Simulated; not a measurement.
# URb2Br6, PBE +U: a self-consistent calculation at fixed positions

Program: an electronic-structure code (development build), plane waves with its own PAW datasets. The cell is a known structure type with other elements put in, at an estimated volume. It was generated, and needn't be a real material.

## Input

Lengths are in Å, energies in eV and positions fractional. Keys for the starting density, mixing and convergence are left out.

```yaml
crystal:
  lattice:
    - [0.0, 5.57549136, 5.57549136]
    - [5.57549136, 0.0, 5.57549136]
    - [5.57549136, 5.57549136, 0.0]
  symmetry: { detect: false, time_reversal: true }
  atoms:
    - { symbol: U, position: [0.0, 0.0, 0.0], spin: 2.0 }
    - { symbol: Rb, position: [0.25, 0.25, 0.25] }
    - { symbol: Rb, position: [0.75, 0.75, 0.75] }
    - { symbol: Br, position: [0.745225798, 0.254774202, 0.254774202] }
    - { symbol: Br, position: [0.254774202, 0.745225798, 0.745225798] }
    - { symbol: Br, position: [0.254774202, 0.745225798, 0.254774202] }
    - { symbol: Br, position: [0.745225798, 0.254774202, 0.745225798] }
    - { symbol: Br, position: [0.254774202, 0.254774202, 0.745225798] }
    - { symbol: Br, position: [0.745225798, 0.745225798, 0.254774202] }
kpoints:
  mp_grid: { grid: [3, 3, 3], shift: [0.0, 0.0, 0.0] }
magnetization:
  spin_polarized: true
scf:
  occupations: { method: fermi_dirac }
  lower_state_search: "off"
hamiltonian:
  pseudopotentials: { kind: paw }
  xc: pbe
  hubbard:
    projectors: all-electron-ortho-atomic
    sites: [{ l: f, u_eff: 5.62, site: 0 }]
basis:
  ecutwfc: 420
```

## Result

- Free energy: -37336.7069 eV per cell, -4148.5230 eV per atom (its zero depends on the PAW datasets)
- Energy extrapolated to zero smearing: -37336.7069 eV per cell
- Valence electrons: 74
- k-points at the start of the run: 14
- Spin: collinear
- Total spin moment of the cell: about 2.0 μB

Electrons near each atom are the smooth valence density's integral over a sphere (radii in Å: U 1.40, Rb 1.40, Br 1.40). The spheres may overlap, only waves up to 11 Å⁻¹ are summed, and the values aren't ionic charges. The spin moments are the program's own, from other spheres that don't overlap.

| Atom | Electrons | Spin moment, μB |
|---|---|---|
| U 1 | 10.64 | 1.94 |
| Rb 2 | 7.42 | 0.00 |
| Rb 3 | 7.42 | 0.00 |
| Br 4 | 6.09 | -0.01 |
| Br 5 | 6.09 | -0.01 |
| Br 6 | 6.09 | -0.02 |
| Br 7 | 6.09 | -0.02 |
| Br 8 | 6.09 | -0.02 |
| Br 9 | 6.09 | -0.02 |

Eigenvalues of the Hubbard occupation matrices (spin up; spin down):

- U 1 5f: 0.00 0.03 0.07 0.08 0.08 1.00 1.00; 0.00 0.01 0.01 0.02 0.06 0.06 0.06

Long-wave Fourier components of the smooth valence density, as the integral over the cell of the density times exp(-iG·r), in electrons:

| h k l | d, Å | Re | Im |
|---|---|---|---|
| 0 1 0 | 6.438 | 9.82 | 0.00 |
| 1 0 0 | 6.438 | 9.82 | 0.00 |
| 0 0 1 | 6.438 | 9.82 | 0.00 |
| 1 1 1 | 6.438 | 9.82 | 0.00 |
| 0 1 1 | 5.575 | 7.51 | 0.00 |
| 1 0 1 | 5.575 | 7.54 | 0.00 |
| 1 1 0 | 5.575 | 7.54 | 0.00 |
| 0 1 -1 | 3.942 | 10.1 | 0.00 |
| 1 0 -1 | 3.942 | 10.1 | 0.00 |
| 1 1 2 | 3.942 | 10.1 | 0.00 |
| 1 2 1 | 3.942 | 10.1 | 0.00 |
| 1 -1 0 | 3.942 | 10.1 | 0.00 |
| 2 1 1 | 3.942 | 10.1 | 0.00 |
| 0 1 2 | 3.362 | 6.52 | 0.00 |

This state isn't known to be the ground state. An open f shell has many self-consistent states, and a run often ends in a higher one.
